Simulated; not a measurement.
# Te4Ag6Rb2, PBE: a self-consistent calculation at fixed positions

Program: an electronic-structure code (development build), plane waves with its own PAW datasets. The cell is a known structure type with other elements put in, at an estimated volume. It was generated, and needn't be a real material.

## Input

Lengths are in Å, energies in eV and positions fractional. Keys for the starting density, mixing and convergence are left out.

```yaml
crystal:
  lattice:
    - [4.788555, 0.0, 0.0]
    - [0.0, 4.955113, 0.0]
    - [0.0, 0.0, 16.083299]
  atoms:
    - { symbol: Te, position: [0.0, 0.5, 0.125] }
    - { symbol: Te, position: [0.5, 0.5, 0.625] }
    - { symbol: Te, position: [0.0, 0.5, 0.875] }
    - { symbol: Te, position: [0.5, 0.5, 0.375] }
    - { symbol: Ag, position: [0.5, 0.5, 0.0] }
    - { symbol: Ag, position: [0.0, 0.5, 0.5] }
    - { symbol: Ag, position: [0.0, 0.0, 0.315] }
    - { symbol: Ag, position: [0.5, 0.0, 0.815] }
    - { symbol: Ag, position: [0.0, 0.0, 0.685] }
    - { symbol: Ag, position: [0.5, 0.0, 0.185] }
    - { symbol: Rb, position: [0.0, 0.0, 0.0] }
    - { symbol: Rb, position: [0.5, 0.0, 0.5] }
kpoints:
  mp_grid: { grid: [4, 4, 2], shift: [0.0, 0.5, 0.5] }
magnetization:
  spin_polarized: false
scf:
  occupations: { method: fermi_dirac }
  lower_state_search: "off"
hamiltonian:
  pseudopotentials: { kind: paw }
  xc: pbe
basis:
  ecutwfc: 420
```

## Result

- Free energy: -79994.7354 eV per cell, -6666.2279 eV per atom (its zero depends on the PAW datasets)
- Energy extrapolated to zero smearing: -79994.6449 eV per cell
- Valence electrons: 196
- k-points at the start of the run: 6
- Spin: not polarised

Electrons near each atom are the smooth valence density's integral over a sphere (radii in Å: Te 1.40, Ag 1.40, Rb 1.40). The spheres may overlap, only waves up to 11 Å⁻¹ are summed, and the values aren't ionic charges.

| Atom | Electrons |
|---|---|
| Te 1 | 14.00 |
| Te 2 | 14.00 |
| Te 3 | 14.00 |
| Te 4 | 14.00 |
| Ag 5 | 17.87 |
| Ag 6 | 17.87 |
| Ag 7 | 17.74 |
| Ag 8 | 17.74 |
| Ag 9 | 17.74 |
| Ag 10 | 17.74 |
| Rb 11 | 7.57 |
| Rb 12 | 7.57 |

Long-wave Fourier components of the smooth valence density, as its integral over the cell times exp(-iG·r), in electrons:

| h k l | d, Å | Re | Im |
|---|---|---|---|
| 0 0 2 | 8.042 | 2.45 | 0.00 |
| 0 1 0 | 4.955 | -6.62 | 0.00 |
| 1 0 1 | 4.590 | -8.63 | 0.00 |
| 1 0 -1 | 4.590 | -8.63 | 0.00 |
| 0 1 2 | 4.219 | -60.6 | 0.00 |
| 0 1 -2 | 4.219 | -60.6 | 0.00 |
| 0 0 4 | 4.021 | -9.12 | 0.00 |
| 1 0 3 | 3.571 | 4.61 | 0.00 |
| 1 0 -3 | 3.571 | 4.61 | 0.00 |
| 1 1 1 | 3.367 | -13.9 | 0.00 |
| 1 1 -1 | 3.367 | -13.9 | 0.00 |
| 1 -1 1 | 3.367 | -13.9 | 0.00 |
| 1 -1 -1 | 3.367 | -13.9 | 0.00 |
| 0 1 4 | 3.122 | 18.0 | 0.00 |

This state isn't known to be the ground state.
